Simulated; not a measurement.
# W6B6Co2, a composed functional +U: a self-consistent calculation at fixed positions

Program: an electronic-structure code (development build), plane waves with its own PAW datasets. The cell is strained, with displaced atoms. It was generated, and needn't be a real material.

## Input

Lengths are in Å, energies in eV and positions fractional. Keys for the starting density, mixing and convergence are left out.

```yaml
crystal:
  lattice:
    - [3.07267, -0.034946, -0.062885]
    - [1.582714, -4.066284, 0.005857]
    - [0.212616, 0.095024, -10.996237]
  atoms:
    - { symbol: W, position: [0.196332, 0.585259, 0.893155] }
    - { symbol: W, position: [0.789369, 0.411152, 0.398015] }
    - { symbol: W, position: [0.800496, 0.434723, 0.112106] }
    - { symbol: W, position: [0.181681, 0.580978, 0.603887] }
    - { symbol: B, position: [0.89636, 0.198163, 0.886408] }
    - { symbol: B, position: [0.096492, 0.821579, 0.380176] }
    - { symbol: B, position: [0.103307, 0.820417, 0.121394] }
    - { symbol: B, position: [0.881889, 0.213677, 0.604829] }
    - { symbol: W, position: [0.476792, 0.020996, 0.738244] }
    - { symbol: W, position: [0.508096, 0.011993, 0.247896] }
    - { symbol: B, position: [0.790859, 0.408841, 0.754032] }
    - { symbol: B, position: [0.193865, 0.602758, 0.250793] }
    - { symbol: Co, position: [0.519463, 0.002735, 7.3e-05] }
    - { symbol: Co, position: [0.512396, 0.011519, 0.505211] }
kpoints:
  mp_grid: { grid: [6, 5, 2], shift: [0.0, 0.5, 0.5] }
magnetization:
  spin_polarized: false
scf:
  occupations: { method: fermi_dirac, width: 0.0391 }
  lower_state_search: "off"
hamiltonian:
  pseudopotentials: { kind: paw }
  xc: { exchange: { slater: 0.68, rpw86: 0.32 }, correlation: pbe }
  hubbard:
    projectors: all-electron-ortho-atomic
    sites: [{ species: Co, l: d, u_eff: 4.53 }]
basis:
  ecutwfc: 420
```

## Result

- Free energy: -72101.3895 eV per cell, -5150.0993 eV per atom (its zero depends on the PAW datasets)
- Energy extrapolated to zero smearing: -72101.3766 eV per cell
- Valence electrons: 136
- k-points at the start of the run: 30
- Spin: not polarised

Electrons near each atom are the smooth valence density's integral over a sphere (radii in Å: W 1.40, B 1.15, Co 1.39). The spheres may overlap, only waves up to 11 Å⁻¹ are summed, and the values aren't ionic charges.

| Atom | Electrons |
|---|---|
| W 1 | 12.93 |
| W 2 | 12.95 |
| W 3 | 13.02 |
| W 4 | 13.09 |
| B 5 | 3.48 |
| B 6 | 3.49 |
| B 7 | 3.61 |
| B 8 | 3.65 |
| W 9 | 13.12 |
| W 10 | 13.19 |
| B 11 | 3.70 |
| B 12 | 3.80 |
| Co 13 | 17.74 |
| Co 14 | 18.00 |

Eigenvalues of the Hubbard occupation matrices (for one spin):

- Co 13 3d: 0.74 0.76 0.80 0.81 0.88
- Co 14 3d: 0.76 0.76 0.80 0.81 0.87

Long-wave Fourier components of the smooth valence density, as its integral over the cell times exp(-iG·r), in electrons:

| h k l | d, Å | Re | Im |
|---|---|---|---|
| 0 0 1 | 10.988 | -1.53 | -0.01 |
| 0 0 2 | 5.494 | 15.4 | -3.06 |
| 0 1 0 | 4.048 | 13.7 | -2.75 |
| 0 1 -1 | 3.821 | 3.23 | 2.01 |
| 0 1 1 | 3.775 | -4.06 | 2.32 |
| 0 0 3 | 3.663 | -0.75 | 2.32 |
| 0 1 -2 | 3.288 | 6.17 | 1.55 |
| 0 1 2 | 3.230 | 7.34 | -1.24 |
| 1 1 0 | 2.893 | -28.7 | 4.42 |
| 1 0 0 | 2.849 | -24.5 | 2.47 |
| 1 1 1 | 2.820 | -11.6 | -1.42 |
| 1 0 1 | 2.787 | 12.8 | 0.20 |
| 1 1 -1 | 2.777 | 11.0 | 0.81 |
| 0 0 4 | 2.747 | 11.4 | 1.39 |

This state isn't known to be the ground state.
